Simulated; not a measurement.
# N8, a composed functional: a self-consistent calculation at fixed positions

Program: an electronic-structure code (development build), plane waves with its own PAW datasets. The cell is strained, with displaced atoms. It was generated, and needn't be a real material.

## Input

Lengths are in Å, energies in eV and positions fractional. Keys for the starting density, mixing and convergence are left out.

```yaml
crystal:
  lattice:
    - [5.7205425, 0.09289303, 0.09166705]
    - [0.09289303, 5.88049954, -0.01339033]
    - [0.09166705, -0.01339033, 5.68934884]
  atoms:
    - { symbol: "N", position: [0.06222303, 0.06060643, 0.06465288] }
    - { symbol: "N", position: [0.45557553, 0.94950603, 0.56410916] }
    - { symbol: "N", position: [0.5545703, 0.45345019, 0.94385239] }
    - { symbol: "N", position: [0.93280679, 0.55025418, 0.44281386] }
    - { symbol: "N", position: [0.95438599, 0.94958829, 0.9568731] }
    - { symbol: "N", position: [0.53414024, 0.04985552, 0.44093675] }
    - { symbol: "N", position: [0.46373773, 0.58038497, 0.04449942] }
    - { symbol: "N", position: [0.05727618, 0.45368653, 0.54197708] }
kpoints:
  mp_grid: { grid: [3, 3, 3], shift: [0.0, 0.5, 0.5] }
magnetization:
  spin_polarized: false
scf:
  occupations: { method: gaussian, width: 0.0426 }
  lower_state_search: "off"
hamiltonian:
  pseudopotentials: { kind: paw }
  xc: { exchange: rpbe, correlation: lda }
basis:
  ecutwfc: 420
```

## Result

- Free energy: -3138.7152 eV per cell, -392.3394 eV per atom (its zero depends on the PAW datasets)
- Energy extrapolated to zero smearing: -3138.7152 eV per cell
- Valence electrons: 40
- k-points at the start of the run: 14
- Spin: not polarised

Electrons near each atom are the smooth valence density's integral over a sphere (radii in Å: N 1.02). The spheres may overlap, only waves up to 11 Å⁻¹ are summed, and the values aren't ionic charges.

| Atom | Electrons |
|---|---|
| N 1 | 5.50 |
| N 2 | 5.86 |
| N 3 | 5.72 |
| N 4 | 5.64 |
| N 5 | 5.50 |
| N 6 | 5.86 |
| N 7 | 5.72 |
| N 8 | 5.64 |

Long-wave Fourier components of the smooth valence density, as its integral over the cell times exp(-iG·r), in electrons:

| h k l | d, Å | Re | Im |
|---|---|---|---|
| 0 1 0 | 5.878 | 0.19 | 0.72 |
| 1 0 0 | 5.716 | -0.61 | 0.03 |
| 0 0 1 | 5.687 | 0.13 | -0.52 |
| 1 1 0 | 4.165 | -0.76 | -2.17 |
| 0 1 -1 | 4.098 | 0.52 | 0.92 |
| 1 0 1 | 4.098 | 0.05 | -0.89 |
| 0 1 1 | 4.076 | 0.13 | 0.20 |
| 1 -1 0 | 4.034 | 0.03 | -0.36 |
| 1 0 -1 | 3.968 | -0.13 | 1.14 |
| 1 1 1 | 3.392 | 23.4 | -0.78 |
| 1 -1 1 | 3.332 | 23.0 | 0.39 |
| 1 1 -1 | 3.329 | 24.1 | -1.49 |
| 1 -1 -1 | 3.250 | 23.0 | 0.63 |
| 0 2 0 | 2.939 | 19.4 | -1.34 |

This state isn't known to be the ground state.
